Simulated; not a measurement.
# LuP, PBE: a self-consistent calculation at fixed positions

Program: an electronic-structure code (development build), plane waves with its own PAW datasets. The cell is a known structure type with other elements put in, then strained and with its atoms displaced. It was generated, and needn't be a real material.

## Input

Lengths are in Å, energies in eV and positions fractional. Keys for the starting density, mixing and convergence are left out.

```yaml
crystal:
  lattice:
    - [-0.042623, 2.568233, 2.585344]
    - [2.550878, 0.003364, 2.539357]
    - [2.532578, 2.503946, 0.021664]
  atoms:
    - { symbol: Lu, position: [0.009346, 0.028772, 0.98215] }
    - { symbol: P, position: [0.504235, 0.471058, 0.497444] }
kpoints:
  mp_grid: { grid: [6, 6, 6], shift: [0.0, 0.0, 0.0] }
magnetization:
  spin_polarized: false
scf:
  occupations: { method: fermi_dirac }
  lower_state_search: "off"
hamiltonian:
  pseudopotentials: { kind: paw }
  xc: pbe
basis:
  ecutwfc: 420
```

## Result

- Free energy: -15490.2366 eV per cell, -7745.1183 eV per atom (its zero depends on the PAW datasets)
- Energy extrapolated to zero smearing: -15490.2334 eV per cell
- Valence electrons: 30
- k-points at the start of the run: 112
- Spin: not polarised

Electrons near each atom are the smooth valence density's integral over a sphere (radii in Å: Lu 1.40, P 1.39). The spheres may overlap, only waves up to 11 Å⁻¹ are summed, and the values aren't ionic charges.

| Atom | Electrons |
|---|---|
| Lu 1 | 23.41 |
| P 2 | 5.14 |

Long-wave Fourier components of the smooth valence density, as its integral over the cell times exp(-iG·r), in electrons:

| h k l | d, Å | Re | Im |
|---|---|---|---|
| 1 0 0 | 3.003 | 15.3 | -0.96 |
| 1 1 1 | 2.937 | 15.1 | -2.49 |
| 0 1 0 | 2.932 | 15.0 | -3.41 |
| 0 0 1 | 2.903 | 15.0 | 1.87 |
| 0 1 1 | 2.562 | 16.7 | -0.80 |
| 1 1 0 | 2.551 | 16.2 | -3.45 |
| 1 0 1 | 2.533 | 16.6 | 0.80 |
| 1 -1 0 | 1.823 | 11.3 | 1.35 |
| 2 1 1 | 1.822 | 11.1 | -2.06 |
| 1 0 -1 | 1.816 | 11.1 | -1.91 |
| 1 2 1 | 1.800 | 10.6 | -3.33 |
| 1 1 2 | 1.780 | 11.0 | -0.16 |
| 0 1 -1 | 1.774 | 10.5 | -3.14 |
| 1 -1 -1 | 1.561 | 9.32 | 0.05 |

This state isn't known to be the ground state.
